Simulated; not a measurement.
# GaHGeCa, Hartree-Fock: a self-consistent calculation at fixed positions

Program: an electronic-structure code (development build), plane waves with its own PAW datasets. The cell is strained, with displaced atoms. It was generated, and needn't be a real material.

## Input

Lengths are in Å, energies in eV and positions fractional. Keys for the starting density, mixing and convergence are left out.

```yaml
crystal:
  lattice:
    - [2.131286, 3.60769, -0.073615]
    - [-1.911871, 3.481011, 0.07309]
    - [-0.169628, -0.000351, 5.006577]
  atoms:
    - { symbol: Ga, position: [0.669113, 0.65904, 0.553907] }
    - { symbol: H, position: [0.621964, 0.720285, 0.944835] }
    - { symbol: Ge, position: [0.375542, 0.286088, 0.412462] }
    - { symbol: Ca, position: [0.981266, 0.01948, 0.994243] }
kpoints:
  mp_grid: { grid: [3, 4, 2], shift: [0, 0, 0] }
magnetization:
  spin_polarized: false
scf:
  occupations: { method: gaussian, width: 0.0681 }
hamiltonian:
  pseudopotentials: { kind: paw }
  xc: hf
basis:
  ecutwfc: 420
```

## Result

The hybrid ran on the mesh above. Its free energy and density were then corrected to a 5×5×4 mesh, by adding the change that a PBE run showed between the two meshes.

- Free energy: -9816.4155 eV per cell, -2454.1039 eV per atom (its zero depends on the PAW datasets)
- Valence electrons: 38
- k-points at the start of the run: 14
- Spin: not polarised

Electrons near each atom are the smooth valence density's integral over a sphere (radii in Å: Ga 1.40, H 0.66, Ge 1.40, Ca 1.40). The spheres may overlap, only waves up to 11 Å⁻¹ are summed, and the values aren't ionic charges.

| Atom | Electrons |
|---|---|
| Ga 1 | 12.21 |
| H 2 | 0.69 |
| Ge 3 | 13.25 |
| Ca 4 | 8.31 |

Long-wave Fourier components of the smooth valence density, as its integral over the cell times exp(-iG·r), in electrons:

| h k l | d, Å | Re | Im |
|---|---|---|---|
| 0 0 1 | 4.997 | -12.4 | -2.07 |
| 1 0 0 | 3.600 | -6.83 | 2.38 |
| 1 1 0 | 3.539 | -4.52 | -0.30 |
| 0 1 0 | 3.412 | -1.80 | -2.07 |
| 1 0 -1 | 3.009 | 21.5 | -2.66 |
| 0 1 1 | 2.901 | 3.99 | 0.60 |
| 1 1 1 | 2.893 | 20.3 | 1.20 |
| 1 1 -1 | 2.884 | 6.12 | -1.39 |
| 1 0 1 | 2.840 | 8.21 | 1.55 |
| 0 1 -1 | 2.741 | 18.4 | 1.13 |
| 0 0 2 | 2.499 | 15.6 | 3.25 |
| 1 0 -2 | 2.114 | -10.1 | 6.00 |
| 2 1 0 | 2.094 | 18.8 | -1.06 |
| 0 1 2 | 2.077 | 9.83 | 2.62 |

This state isn't known to be the ground state.
